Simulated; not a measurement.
# O4Cu2Sr2, r2SCAN: a self-consistent calculation at fixed positions

Program: an electronic-structure code (development build), plane waves with its own PAW datasets. The cell matches entry 1525982 of the Crystallography Open Database, at 0.977 times its volume per atom.

## Input

Lengths are in Å, energies in eV and positions fractional. Keys for the starting density, mixing and convergence are left out.

```yaml
crystal:
  lattice:
    - [1.77191033, 8.09513008, 0.0]
    - [1.77191033, -8.09513008, 0.0]
    - [0.0, 0.0, -3.8533593]
  atoms:
    - { symbol: O, position: [0.942, 0.058, 0.75], spin: 0.0 }
    - { symbol: O, position: [0.058, 0.942, 0.25], spin: 0.0 }
    - { symbol: O, position: [0.181, 0.819, 0.75], spin: 0.0 }
    - { symbol: O, position: [0.819, 0.181, 0.25], spin: 0.0 }
    - { symbol: Cu, position: [0.062, 0.938, 0.75], spin: 1.0 }
    - { symbol: Cu, position: [0.938, 0.062, 0.25], spin: -1.0 }
    - { symbol: Sr, position: [0.32, 0.68, 0.75], spin: 0.0 }
    - { symbol: Sr, position: [0.68, 0.32, 0.25], spin: 0.0 }
kpoints:
  mp_grid: { grid: [5, 5, 5], shift: [0.0, 0.0, 0.5] }
magnetization:
  spin_polarized: true
scf:
  occupations: { method: fermi_dirac }
hamiltonian:
  pseudopotentials: { kind: paw }
  xc: r2scan
basis:
  ecutwfc: 500
```

## Result

- Free energy: -22651.4538 eV per cell, -2831.4317 eV per atom (its zero depends on the PAW datasets)
- Energy extrapolated to zero smearing: -22651.4281 eV per cell
- Valence electrons: 82
- k-points at the start of the run: 27
- Spin: collinear
- Total spin moment of the cell: about -0.3 μB

Electrons near each atom are the smooth valence density's integral over a sphere (radii in Å: O 0.95, Cu 1.40, Sr 1.40). The spheres may overlap, only waves up to 11 Å⁻¹ are summed, and the values aren't ionic charges. The spin moments are the program's own, from other spheres that don't overlap.

| Atom | Electrons | Spin moment, μB |
|---|---|---|
| O 1 | 5.69 | -0.04 |
| O 2 | 5.69 | -0.04 |
| O 3 | 5.72 | -0.01 |
| O 4 | 5.72 | -0.01 |
| Cu 5 | 19.19 | -0.12 |
| Cu 6 | 19.19 | -0.12 |
| Sr 7 | 8.23 | 0.00 |
| Sr 8 | 8.23 | 0.00 |

Long-wave Fourier components of the smooth valence density, as its integral over the cell times exp(-iG·r), in electrons:

| h k l | d, Å | Re | Im |
|---|---|---|---|
| 1 -1 0 | 8.095 | 15.9 | 0.00 |
| 2 -2 0 | 4.048 | -2.48 | 0.00 |
| 1 -1 1 | 3.479 | 14.1 | 0.00 |
| 1 -1 -1 | 3.479 | -14.1 | 0.00 |
| 0 1 0 | 3.462 | 36.9 | 0.00 |
| 1 0 0 | 3.462 | 36.9 | 0.00 |
| 1 -2 0 | 2.962 | 15.5 | 0.00 |
| 2 -1 0 | 2.962 | 15.5 | 0.00 |
| 2 -2 1 | 2.791 | 19.2 | 0.00 |
| 2 -2 -1 | 2.791 | -19.2 | 0.00 |
| 3 -3 0 | 2.698 | -9.55 | 0.00 |
| 0 1 1 | 2.575 | -21.7 | 0.00 |
| 0 1 -1 | 2.575 | 21.7 | 0.00 |
| 1 0 1 | 2.575 | 21.7 | 0.00 |

This state isn't known to be the ground state.
